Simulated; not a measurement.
# Ca3Ir3Sb2, PBE: a self-consistent calculation at fixed positions

Program: an electronic-structure code (development build), plane waves with its own PAW datasets. The cell is a known structure type with other elements put in, at an estimated volume. It was generated, and needn't be a real material.

## Input

Lengths are in Å, energies in eV and positions fractional. Keys for the starting density, mixing and convergence are left out.

```yaml
crystal:
  lattice:
    - [5.754068, 0.0, 0.0]
    - [-2.877034, 4.983174, 0.0]
    - [-2.877034, 1.661058, 6.65954]
  atoms:
    - { symbol: Ca, position: [0.5, 0.5, 0.5] }
    - { symbol: Ir, position: [0.5, 0.0, 0.0] }
    - { symbol: Ir, position: [0.0, 0.5, 0.0] }
    - { symbol: Ir, position: [0.5, 0.5, 0.0] }
    - { symbol: Sb, position: [0.2423, 0.7577, 0.7269] }
    - { symbol: Sb, position: [0.7577, 0.2423, 0.2731] }
    - { symbol: Ca, position: [0.0807, 0.9193, 0.2421] }
    - { symbol: Ca, position: [0.9193, 0.0807, 0.7579] }
kpoints:
  mp_grid: { grid: [4, 4, 3], shift: [0.5, 0.5, 0.0] }
magnetization:
  spin_polarized: false
scf:
  occupations: { method: fermi_dirac, width: 0.0824 }
  lower_state_search: "off"
hamiltonian:
  pseudopotentials: { kind: paw }
  xc: pbe
basis:
  ecutwfc: 420
```

## Result

- Free energy: -54228.1227 eV per cell, -6778.5153 eV per atom (its zero depends on the PAW datasets)
- Energy extrapolated to zero smearing: -54228.0683 eV per cell
- Valence electrons: 111
- k-points at the start of the run: 16
- Spin: not polarised

Electrons near each atom are the smooth valence density's integral over a sphere (radii in Å: Ca 1.40, Ir 1.40, Sb 1.40). The spheres may overlap, only waves up to 11 Å⁻¹ are summed, and the values aren't ionic charges.

| Atom | Electrons |
|---|---|
| Ca 1 | 8.31 |
| Ir 2 | 16.07 |
| Ir 3 | 16.07 |
| Ir 4 | 16.07 |
| Sb 5 | 13.59 |
| Sb 6 | 13.59 |
| Ca 7 | 8.45 |
| Ca 8 | 8.45 |

Long-wave Fourier components of the smooth valence density, as its integral over the cell times exp(-iG·r), in electrons:

| h k l | d, Å | Re | Im |
|---|---|---|---|
| 0 0 1 | 6.660 | 34.2 | 0.00 |
| 0 1 0 | 4.835 | -6.83 | 0.00 |
| 1 0 0 | 4.835 | -6.83 | 0.00 |
| 1 -1 -1 | 4.835 | -6.83 | 0.00 |
| 0 1 1 | 4.459 | -21.1 | 0.00 |
| 1 0 -1 | 4.459 | -21.1 | 0.00 |
| 1 -1 0 | 4.459 | -21.1 | 0.00 |
| 0 1 -1 | 3.528 | 8.90 | 0.00 |
| 1 -1 -2 | 3.528 | 8.89 | 0.00 |
| 1 0 1 | 3.528 | 8.90 | 0.00 |
| 0 0 2 | 3.330 | 8.18 | 0.00 |
| 0 1 2 | 3.117 | -20.8 | 0.00 |
| 1 0 -2 | 3.117 | -20.8 | 0.00 |
| 1 -1 1 | 3.117 | -20.8 | 0.00 |

This state isn't known to be the ground state.
